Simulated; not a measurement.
# Sr2Zr2S8, LDA: a self-consistent calculation at fixed positions

Program: an electronic-structure code (development build), plane waves with its own PAW datasets. The cell is a known structure type with other elements put in, at an estimated volume. It was generated, and needn't be a real material.

## Input

Lengths are in Å, energies in eV and positions fractional. Keys for the starting density, mixing and convergence are left out.

```yaml
crystal:
  lattice:
    - [5.303175, 0.0, 0.0]
    - [-2.457489, 6.626749, 0.0]
    - [-1.081946, -2.884005, 8.390099]
  atoms:
    - { symbol: Sr, position: [0.37517, 0.64348, 0.25853] }
    - { symbol: Sr, position: [0.62483, 0.35652, 0.74147] }
    - { symbol: Zr, position: [0.2537, 0.0084, 0.0099] }
    - { symbol: Zr, position: [0.7463, 0.9916, 0.9901] }
    - { symbol: S, position: [0.0118, 0.0825, 0.8176] }
    - { symbol: S, position: [0.9882, 0.9175, 0.1824] }
    - { symbol: S, position: [0.6742, 0.2811, 0.1364] }
    - { symbol: S, position: [0.3258, 0.7189, 0.8636] }
    - { symbol: S, position: [0.0858, 0.186, 0.3682] }
    - { symbol: S, position: [0.9142, 0.814, 0.6318] }
    - { symbol: S, position: [0.7403, 0.2422, 0.3517] }
    - { symbol: S, position: [0.2597, 0.7578, 0.6483] }
kpoints:
  mp_grid: { grid: [4, 3, 2], shift: [0.0, 0.0, 0.0] }
magnetization:
  spin_polarized: false
scf:
  occupations: { method: fermi_dirac }
  lower_state_search: "off"
hamiltonian:
  pseudopotentials: { kind: paw }
  xc: lda
basis:
  ecutwfc: 420
```

## Result

- Free energy: -22002.7829 eV per cell, -1833.5652 eV per atom (its zero depends on the PAW datasets)
- Energy extrapolated to zero smearing: -22002.6836 eV per cell
- Valence electrons: 92
- k-points at the start of the run: 14
- Spin: not polarised

Electrons near each atom are the smooth valence density's integral over a sphere (radii in Å: Sr 1.40, Zr 1.40, S 1.32). The spheres may overlap, only waves up to 11 Å⁻¹ are summed, and the values aren't ionic charges.

| Atom | Electrons |
|---|---|
| Sr 1 | 7.90 |
| Sr 2 | 7.90 |
| Zr 3 | 11.04 |
| Zr 4 | 11.04 |
| S 5 | 5.91 |
| S 6 | 5.91 |
| S 7 | 5.89 |
| S 8 | 5.89 |
| S 9 | 5.68 |
| S 10 | 5.68 |
| S 11 | 5.70 |
| S 12 | 5.70 |

Long-wave Fourier components of the smooth valence density, as its integral over the cell times exp(-iG·r), in electrons:

| h k l | d, Å | Re | Im |
|---|---|---|---|
| 0 0 1 | 8.390 | 18.5 | 0.00 |
| 0 1 0 | 6.267 | 21.3 | 0.00 |
| 0 1 -1 | 6.052 | 24.9 | 0.00 |
| 1 -1 0 | 4.872 | -1.67 | 0.00 |
| 1 0 0 | 4.835 | 1.53 | 0.00 |
| 1 0 -1 | 4.690 | -2.95 | 0.00 |
| 0 1 1 | 4.384 | 12.7 | 0.00 |
| 1 -1 1 | 4.245 | 7.72 | 0.00 |
| 0 0 2 | 4.195 | -5.05 | 0.00 |
| 1 -1 -1 | 4.182 | -7.99 | 0.00 |
| 0 1 -2 | 4.168 | 10.5 | 0.00 |
| 1 0 1 | 3.820 | -3.83 | 0.00 |
| 1 0 -2 | 3.614 | 0.66 | 0.00 |
| 1 1 -1 | 3.436 | 2.95 | 0.00 |

This state isn't known to be the ground state.
